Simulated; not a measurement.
# Fe2N4C2, r2SCAN with spin-orbit coupling: a self-consistent calculation at fixed positions

Program: an electronic-structure code (development build), plane waves with its own PAW datasets. The cell is a known structure type with other elements put in, at an estimated volume. It was generated, and needn't be a real material.

## Input

Lengths are in Å, energies in eV and positions fractional. Keys for the starting density, mixing and convergence are left out.

```yaml
crystal:
  lattice:
    - [3.223847, 0.0, 0.0]
    - [-1.611923, 2.791935, 0.0]
    - [0.0, 0.0, 9.479437]
  atoms:
    - { symbol: Fe, position: [0.0, 0.0, 0.5], spin: 4, spin_axis: [0.0, 0.0, 1.0] }
    - { symbol: Fe, position: [0.0, 0.0, 0.0], spin: -4, spin_axis: [0.0, 0.0, 1.0] }
    - { symbol: "N", position: [0.6667, 0.3333, 0.383] }
    - { symbol: "N", position: [0.3334, 0.6667, 0.883] }
    - { symbol: "N", position: [0.6667, 0.3333, 0.117] }
    - { symbol: "N", position: [0.3333, 0.6666, 0.617] }
    - { symbol: C, position: [0.6667, 0.3333, 0.25] }
    - { symbol: C, position: [0.3334, 0.6667, 0.75] }
kpoints:
  mp_grid: { grid: [6, 6, 2], shift: [0.0, 0.0, 0.0] }
magnetization:
  noncollinear: true
  spin_orbit: true
scf:
  occupations: { method: cold, width: 0.2845 }
hamiltonian:
  pseudopotentials: { kind: paw_fr }
  xc: r2scan
basis:
  ecutwfc: 500
```

## Result

- Free energy: -11011.2277 eV per cell, -1376.4035 eV per atom (its zero depends on the PAW datasets)
- Energy extrapolated to zero smearing: -11011.2181 eV per cell
- Valence electrons: 60
- k-points at the start of the run: 72
- Spin: spinor wavefunctions
- Total spin moment of the cell: about (0.0, 0.0, 0.0) μB

Electrons near each atom are the smooth valence density's integral over a sphere (radii in Å: Fe 1.40, N 1.02, C 1.06). The spheres may overlap, only waves up to 11 Å⁻¹ are summed, and the values aren't ionic charges. The spin moments are the program's own, under a smooth weight round each atom that overlaps its neighbours', so an atom can show some of a neighbour's spin and they needn't add up to the total.

| Atom | Electrons | Spin moment (x, y, z), μB |
|---|---|---|
| Fe 1 | 15.39 | 0.00, 0.00, 3.35 |
| Fe 2 | 15.39 | 0.00, 0.00, -3.35 |
| N 3 | 5.34 | 0.00, 0.00, 0.21 |
| N 4 | 5.34 | 0.00, 0.00, -0.21 |
| N 5 | 5.34 | 0.00, 0.00, -0.21 |
| N 6 | 5.34 | 0.00, 0.00, 0.21 |
| C 7 | 5.00 | 0.00, 0.00, 0.00 |
| C 8 | 5.00 | 0.00, 0.00, 0.00 |

Long-wave Fourier components of the smooth valence density, as the integral over the cell of the density times exp(-iG·r), in electrons:

| h k l | d, Å | Re | Im |
|---|---|---|---|
| 0 0 2 | 4.740 | 23.0 | 0.00 |
| 0 1 0 | 2.792 | 13.3 | 0.00 |
| 1 0 0 | 2.792 | 13.3 | 0.00 |
| 1 -1 0 | 2.792 | 13.3 | 0.00 |
| 0 1 1 | 2.678 | -10.4 | 0.00 |
| 0 1 -1 | 2.678 | 10.4 | 0.00 |
| 1 0 1 | 2.678 | 10.4 | 0.00 |
| 1 0 -1 | 2.678 | -10.4 | 0.00 |
| 1 -1 1 | 2.678 | -10.4 | 0.00 |
| 1 -1 -1 | 2.678 | 10.4 | 0.00 |
| 0 1 2 | 2.406 | 20.8 | 0.00 |
| 0 1 -2 | 2.406 | 20.8 | 0.00 |
| 1 0 2 | 2.406 | 20.8 | 0.00 |
| 1 0 -2 | 2.406 | 20.8 | 0.00 |

A later search on this cell and these settings reached a lower state, so the state above isn't the ground state.
